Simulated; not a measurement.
# Mg2Sr2Sb2, a composed functional: a self-consistent calculation at fixed positions

Program: an electronic-structure code (development build), plane waves with its own PAW datasets. The cell is a known structure type with other elements put in, at an estimated volume. It was generated, and needn't be a real material.

## Input

Lengths are in Å, energies in eV and positions fractional. Keys for the starting density, mixing and convergence are left out.

```yaml
crystal:
  lattice:
    - [4.85661, 0.0, 0.0]
    - [0.0, 4.85661, 0.0]
    - [0.0, 0.0, 7.974318]
  atoms:
    - { symbol: Mg, position: [0.0, 0.0, 0.0] }
    - { symbol: Mg, position: [0.5, 0.5, 0.0] }
    - { symbol: Sr, position: [0.5, 0.0, 0.63839] }
    - { symbol: Sr, position: [0.0, 0.5, 0.36161] }
    - { symbol: Sb, position: [0.5, 0.0, 0.22429] }
    - { symbol: Sb, position: [0.0, 0.5, 0.77571] }
kpoints:
  mp_grid: { grid: [4, 4, 3], shift: [0.0, 0.0, 0.0] }
magnetization:
  spin_polarized: false
scf:
  occupations: { method: cold, width: 0.0129 }
  lower_state_search: "off"
hamiltonian:
  pseudopotentials: { kind: paw }
  xc:
    exchange: { pbe: { weight: 1.0, kappa: 0.819, mu: 0.1217 } }
    correlation: lyp
basis:
  ecutwfc: 420
```

## Result

- Free energy: -23577.0491 eV per cell, -3929.5082 eV per atom (its zero depends on the PAW datasets)
- Energy extrapolated to zero smearing: -23577.0487 eV per cell
- Valence electrons: 70
- k-points at the start of the run: 12
- Spin: not polarised

Electrons near each atom are the smooth valence density's integral over a sphere (radii in Å: Mg 1.40, Sr 1.40, Sb 1.40). The spheres may overlap, only waves up to 11 Å⁻¹ are summed, and the values aren't ionic charges.

| Atom | Electrons |
|---|---|
| Mg 1 | 8.86 |
| Mg 2 | 8.86 |
| Sr 3 | 8.02 |
| Sr 4 | 8.02 |
| Sb 5 | 13.19 |
| Sb 6 | 13.19 |

Long-wave Fourier components of the smooth valence density, as its integral over the cell times exp(-iG·r), in electrons:

| h k l | d, Å | Re | Im |
|---|---|---|---|
| 0 0 1 | 7.974 | 11.9 | 0.00 |
| 0 1 1 | 4.148 | 0.00 | -12.5 |
| 0 1 -1 | 4.148 | 0.00 | 12.5 |
| 1 0 1 | 4.148 | 0.00 | 12.5 |
| 1 0 -1 | 4.148 | 0.00 | -12.5 |
| 0 0 2 | 3.987 | -6.86 | 0.00 |
| 1 1 0 | 3.434 | -15.4 | 0.00 |
| 1 -1 0 | 3.434 | -15.4 | 0.00 |
| 1 1 1 | 3.154 | 17.7 | 0.00 |
| 1 1 -1 | 3.154 | 17.7 | 0.00 |
| 1 -1 1 | 3.154 | 17.7 | 0.00 |
| 1 -1 -1 | 3.154 | 17.7 | 0.00 |
| 0 1 2 | 3.082 | 0.00 | -15.1 |
| 0 1 -2 | 3.082 | 0.00 | 15.1 |

This state isn't known to be the ground state.
